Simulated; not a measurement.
# Au7K4B2, r2SCAN: a self-consistent calculation at fixed positions

Program: an electronic-structure code (development build), plane waves with its own PAW datasets. The cell is a known structure type with other elements put in, then strained and with its atoms displaced. It was generated, and needn't be a real material.

## Input

Lengths are in Å, energies in eV and positions fractional. Keys for the starting density, mixing and convergence are left out.

```yaml
crystal:
  lattice:
    - [6.317593, 0.054549, -0.130561]
    - [-3.111556, 5.357004, 0.094297]
    - [-0.220971, -3.540891, 9.044281]
  atoms:
    - { symbol: Au, position: [0.013738, 0.023583, 0.99241] }
    - { symbol: K, position: [0.147378, 0.321966, 0.557993] }
    - { symbol: K, position: [0.804181, 0.623662, 0.438569] }
    - { symbol: Au, position: [0.788151, 0.983434, 0.743483] }
    - { symbol: Au, position: [0.745347, 0.529826, 0.739701] }
    - { symbol: Au, position: [0.20787, 0.953608, 0.759489] }
    - { symbol: Au, position: [0.215365, 0.982801, 0.227145] }
    - { symbol: Au, position: [0.800254, 0.046758, 0.243334] }
    - { symbol: Au, position: [0.259052, 0.461581, 0.218476] }
    - { symbol: B, position: [0.430282, 0.903146, 0.353091] }
    - { symbol: B, position: [0.580288, 0.118862, 0.647903] }
    - { symbol: K, position: [0.311231, 0.593705, 0.927195] }
    - { symbol: K, position: [0.686455, 0.371535, 0.066287] }
kpoints:
  mp_grid: { grid: [4, 4, 2], shift: [0.5, 0.5, 0.5] }
magnetization:
  spin_polarized: false
scf:
  occupations: { method: gaussian, width: 0.0272 }
  lower_state_search: "off"
hamiltonian:
  pseudopotentials: { kind: paw }
  xc: r2scan
basis:
  ecutwfc: 500
```

## Result

- Free energy: -98627.8261 eV per cell, -7586.7559 eV per atom (its zero depends on the PAW datasets)
- Energy extrapolated to zero smearing: -98627.8248 eV per cell
- Valence electrons: 175
- k-points at the start of the run: 16
- Spin: not polarised

Electrons near each atom are the smooth valence density's integral over a sphere (radii in Å: Au 1.40, K 1.40, B 1.15). The spheres may overlap, only waves up to 11 Å⁻¹ are summed, and the values aren't ionic charges.

| Atom | Electrons |
|---|---|
| Au 1 | 18.03 |
| K 2 | 7.85 |
| K 3 | 7.85 |
| Au 4 | 18.01 |
| Au 5 | 18.01 |
| Au 6 | 17.90 |
| Au 7 | 17.96 |
| Au 8 | 17.83 |
| Au 9 | 17.93 |
| B 10 | 2.43 |
| B 11 | 2.52 |
| K 12 | 7.86 |
| K 13 | 7.85 |

Long-wave Fourier components of the smooth valence density, as its integral over the cell times exp(-iG·r), in electrons:

| h k l | d, Å | Re | Im |
|---|---|---|---|
| 0 0 1 | 9.057 | 20.2 | 1.45 |
| 1 0 0 | 5.348 | 28.3 | -0.58 |
| 1 -1 0 | 5.343 | 28.8 | 0.00 |
| 0 1 -1 | 5.269 | 25.8 | -3.22 |
| 1 0 -1 | 5.144 | 31.6 | -11.0 |
| 0 1 0 | 5.024 | 31.6 | -2.68 |
| 1 -1 1 | 4.952 | 31.6 | 5.18 |
| 0 0 2 | 4.529 | -57.1 | -10.9 |
| 1 -1 -1 | 4.317 | -11.7 | -0.68 |
| 1 0 1 | 4.207 | -14.3 | -7.59 |
| 0 1 -2 | 4.196 | -10.4 | -8.40 |
| 1 0 -2 | 3.922 | 3.52 | -1.23 |
| 0 1 1 | 3.846 | -0.44 | -1.94 |
| 1 -1 2 | 3.755 | 4.70 | 1.40 |

This state isn't known to be the ground state.
